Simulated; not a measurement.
# F6BaPb, PBE: a self-consistent calculation at fixed positions

Program: an electronic-structure code (development build), plane waves with its own PAW datasets. The cell is strained, with displaced atoms. It was generated, and needn't be a real material.

## Input

Lengths are in Å, energies in eV and positions fractional. Keys for the starting density, mixing and convergence are left out.

```yaml
crystal:
  lattice:
    - [5.020042, -0.052315, 0.050968]
    - [-0.648946, 4.662968, 0.078393]
    - [-0.539848, -0.538645, 4.944566]
  atoms:
    - { symbol: F, position: [0.284107, 0.263756, 0.840631] }
    - { symbol: F, position: [0.860724, 0.265345, 0.262932] }
    - { symbol: F, position: [0.274401, 0.841342, 0.246996] }
    - { symbol: F, position: [0.752335, 0.69966, 0.115273] }
    - { symbol: F, position: [0.738505, 0.083649, 0.732056] }
    - { symbol: F, position: [0.14928, 0.720487, 0.713472] }
    - { symbol: Ba, position: [0.502364, 0.492692, 0.529298] }
    - { symbol: Pb, position: [0.992218, 0.007172, 0.020413] }
kpoints:
  mp_grid: { grid: [4, 4, 4], shift: [0.0, 0.0, 0.5] }
magnetization:
  spin_polarized: false
scf:
  occupations: { method: fermi_dirac, width: 0.0284 }
  lower_state_search: "off"
hamiltonian:
  pseudopotentials: { kind: paw }
  xc: pbe
basis:
  ecutwfc: 420
```

## Result

- Free energy: -22708.0873 eV per cell, -2838.5109 eV per atom (its zero depends on the PAW datasets)
- Energy extrapolated to zero smearing: -22708.0873 eV per cell
- Valence electrons: 66
- k-points at the start of the run: 32
- Spin: not polarised

Electrons near each atom are the smooth valence density's integral over a sphere (radii in Å: F 0.96, Ba 1.40, Pb 1.40). The spheres may overlap, only waves up to 11 Å⁻¹ are summed, and the values aren't ionic charges.

| Atom | Electrons |
|---|---|
| F 1 | 6.76 |
| F 2 | 6.79 |
| F 3 | 6.73 |
| F 4 | 6.81 |
| F 5 | 6.78 |
| F 6 | 6.71 |
| Ba 7 | 7.45 |
| Pb 8 | 12.91 |

Long-wave Fourier components of the smooth valence density, as the integral over the cell of the density times exp(-iG·r), in electrons:

| h k l | d, Å | Re | Im |
|---|---|---|---|
| 0 0 1 | 4.959 | 9.84 | 0.89 |
| 1 0 0 | 4.936 | 9.34 | 0.48 |
| 0 1 0 | 4.637 | 8.75 | 1.17 |
| 1 0 -1 | 3.707 | 5.15 | 4.60 |
| 1 -1 0 | 3.679 | 5.72 | 1.08 |
| 0 1 -1 | 3.552 | 5.92 | 0.18 |
| 1 0 1 | 3.321 | 16.6 | -1.21 |
| 0 1 1 | 3.243 | 14.9 | 0.76 |
| 1 1 0 | 3.143 | 15.3 | 1.57 |
| 1 -1 -1 | 2.968 | 14.2 | -3.51 |
| 1 -1 1 | 2.942 | 10.6 | 1.37 |
| 1 1 -1 | 2.828 | 14.3 | 1.51 |
| 1 1 1 | 2.510 | -20.4 | -4.35 |
| 0 0 2 | 2.479 | -12.3 | -5.39 |

This state isn't known to be the ground state.
